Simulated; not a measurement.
# Zn8Cl4N4, PBE: a self-consistent calculation at fixed positions

Program: an electronic-structure code (development build), plane waves with its own PAW datasets. The cell is strained, with displaced atoms. It was generated, and needn't be a real material.

## Input

Lengths are in Å, energies in eV and positions fractional. Keys for the starting density, mixing and convergence are left out.

```yaml
crystal:
  lattice:
    - [5.925589, -0.005529, 0.051886]
    - [-0.006661, 7.459618, 0.146179]
    - [0.050221, 0.117434, 5.93153]
  atoms:
    - { symbol: Zn, position: [0.38982, 0.320636, 0.700083] }
    - { symbol: Zn, position: [0.613348, 0.706892, 0.189369] }
    - { symbol: Zn, position: [0.087291, 0.826067, 0.157497] }
    - { symbol: Zn, position: [0.859114, 0.188009, 0.681701] }
    - { symbol: Zn, position: [0.023304, 0.433558, 0.344898] }
    - { symbol: Zn, position: [0.988009, 0.575604, 0.84422] }
    - { symbol: Zn, position: [0.456913, 0.951192, 0.827644] }
    - { symbol: Zn, position: [0.543467, 0.032385, 0.347863] }
    - { symbol: Cl, position: [0.604346, 0.646287, 0.623979] }
    - { symbol: Cl, position: [0.383825, 0.392382, 0.135382] }
    - { symbol: Cl, position: [0.92986, 0.124812, 0.11892] }
    - { symbol: Cl, position: [0.096279, 0.8768, 0.616869] }
    - { symbol: "N", position: [0.074386, 0.382458, 0.624429] }
    - { symbol: "N", position: [0.915202, 0.646473, 0.119529] }
    - { symbol: "N", position: [0.443434, 0.882832, 0.112694] }
    - { symbol: "N", position: [0.583832, 0.118344, 0.630895] }
kpoints:
  mp_grid: { grid: [3, 3, 3], shift: [0.5, 0.0, 0.0] }
magnetization:
  spin_polarized: false
scf:
  occupations: { method: methfessel_paxton, width: 0.0102 }
  lower_state_search: "off"
hamiltonian:
  pseudopotentials: { kind: paw }
  xc: pbe
basis:
  ecutwfc: 420
```

## Result

- Free energy: -32410.8940 eV per cell, -2025.6809 eV per atom (its zero depends on the PAW datasets)
- Energy extrapolated to zero smearing: -32410.8940 eV per cell
- Valence electrons: 144
- k-points at the start of the run: 14
- Spin: not polarised

Electrons near each atom are the smooth valence density's integral over a sphere (radii in Å: Zn 1.40, Cl 1.28, N 1.02). The spheres may overlap, only waves up to 11 Å⁻¹ are summed, and the values aren't ionic charges.

| Atom | Electrons |
|---|---|
| Zn 1 | 11.45 |
| Zn 2 | 12.17 |
| Zn 3 | 11.89 |
| Zn 4 | 11.91 |
| Zn 5 | 11.83 |
| Zn 6 | 11.72 |
| Zn 7 | 12.16 |
| Zn 8 | 11.72 |
| Cl 9 | 6.21 |
| Cl 10 | 6.22 |
| Cl 11 | 6.23 |
| Cl 12 | 6.22 |
| N 13 | 5.00 |
| N 14 | 5.14 |
| N 15 | 5.15 |
| N 16 | 5.15 |

Long-wave Fourier components of the smooth valence density, as its integral over the cell times exp(-iG·r), in electrons:

| h k l | d, Å | Re | Im |
|---|---|---|---|
| 0 1 0 | 7.455 | 3.86 | 3.57 |
| 0 0 1 | 5.927 | 1.03 | 1.88 |
| 1 0 0 | 5.925 | 1.10 | 1.92 |
| 0 1 1 | 4.731 | 20.6 | 20.2 |
| 1 -1 0 | 4.644 | -22.4 | 3.20 |
| 1 1 0 | 4.633 | -25.5 | 3.07 |
| 0 1 -1 | 4.553 | -19.6 | 21.6 |
| 1 0 1 | 4.227 | 4.98 | -5.82 |
| 1 0 -1 | 4.155 | 0.28 | -1.10 |
| 0 2 0 | 3.728 | 1.89 | 4.60 |
| 1 1 1 | 3.720 | -4.39 | 0.24 |
| 1 -1 -1 | 3.675 | 0.55 | -3.97 |
| 1 -1 1 | 3.636 | 6.54 | -14.4 |
| 1 1 -1 | 3.585 | 6.27 | -5.31 |

This state isn't known to be the ground state.
